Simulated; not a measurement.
# PbTe, r2SCAN0: a self-consistent calculation at fixed positions

Program: an electronic-structure code (development build), plane waves with its own PAW datasets. The cell matches entry 7222867 of the Crystallography Open Database, at 1.175 times its volume per atom.

## Input

Lengths are in Å, energies in eV and positions fractional. Keys for the starting density, mixing and convergence are left out.

```yaml
crystal:
  lattice:
    - [0.0, 3.24815, 3.24815]
    - [3.24815, 0.0, 3.24815]
    - [3.24815, 3.24815, 0.0]
  atoms:
    - { symbol: Pb, position: [0.0, 0.0, 0.0] }
    - { symbol: Te, position: [0.5, 0.5, 0.5] }
kpoints:
  mp_grid: { grid: [3, 3, 3], shift: [0, 0, 0] }
magnetization:
  spin_polarized: false
scf:
  occupations: { method: fermi_dirac }
hamiltonian:
  pseudopotentials: { kind: paw }
  xc: r2scan0
basis:
  ecutwfc: 500
```

## Result

The hybrid ran on the mesh above. Its free energy and density were then corrected to a 5×5×5 mesh, by adding the change that an r2SCAN run showed between the two meshes.

- Free energy: -18914.1187 eV per cell, -9457.0593 eV per atom (its zero depends on the PAW datasets)
- Valence electrons: 30
- k-points at the start of the run: 4
- Spin: not polarised

Electrons near each atom are the smooth valence density's integral over a sphere (radii in Å: Pb 1.40, Te 1.40). The spheres may overlap, only waves up to 11 Å⁻¹ are summed, and the values aren't ionic charges.

| Atom | Electrons |
|---|---|
| Pb 1 | 11.83 |
| Te 2 | 14.14 |

Long-wave Fourier components of the smooth valence density, as its integral over the cell times exp(-iG·r), in electrons:

| h k l | d, Å | Re | Im |
|---|---|---|---|
| 0 1 0 | 3.751 | -2.14 | 0.00 |
| 1 0 0 | 3.751 | -2.14 | 0.00 |
| 0 0 1 | 3.751 | -2.14 | 0.00 |
| 1 1 1 | 3.751 | -2.14 | 0.00 |
| 1 1 0 | 3.248 | 18.1 | 0.00 |
| 0 1 1 | 3.248 | 18.1 | 0.00 |
| 1 0 1 | 3.248 | 18.1 | 0.00 |
| 0 1 -1 | 2.297 | 12.5 | 0.00 |
| 1 0 -1 | 2.297 | 12.5 | 0.00 |
| 1 2 1 | 2.297 | 12.5 | 0.00 |
| 1 -1 0 | 2.297 | 12.5 | 0.00 |
| 2 1 1 | 2.297 | 12.5 | 0.00 |
| 1 1 2 | 2.297 | 12.5 | 0.00 |
| 1 2 0 | 1.959 | -1.59 | 0.00 |

This state isn't known to be the ground state.
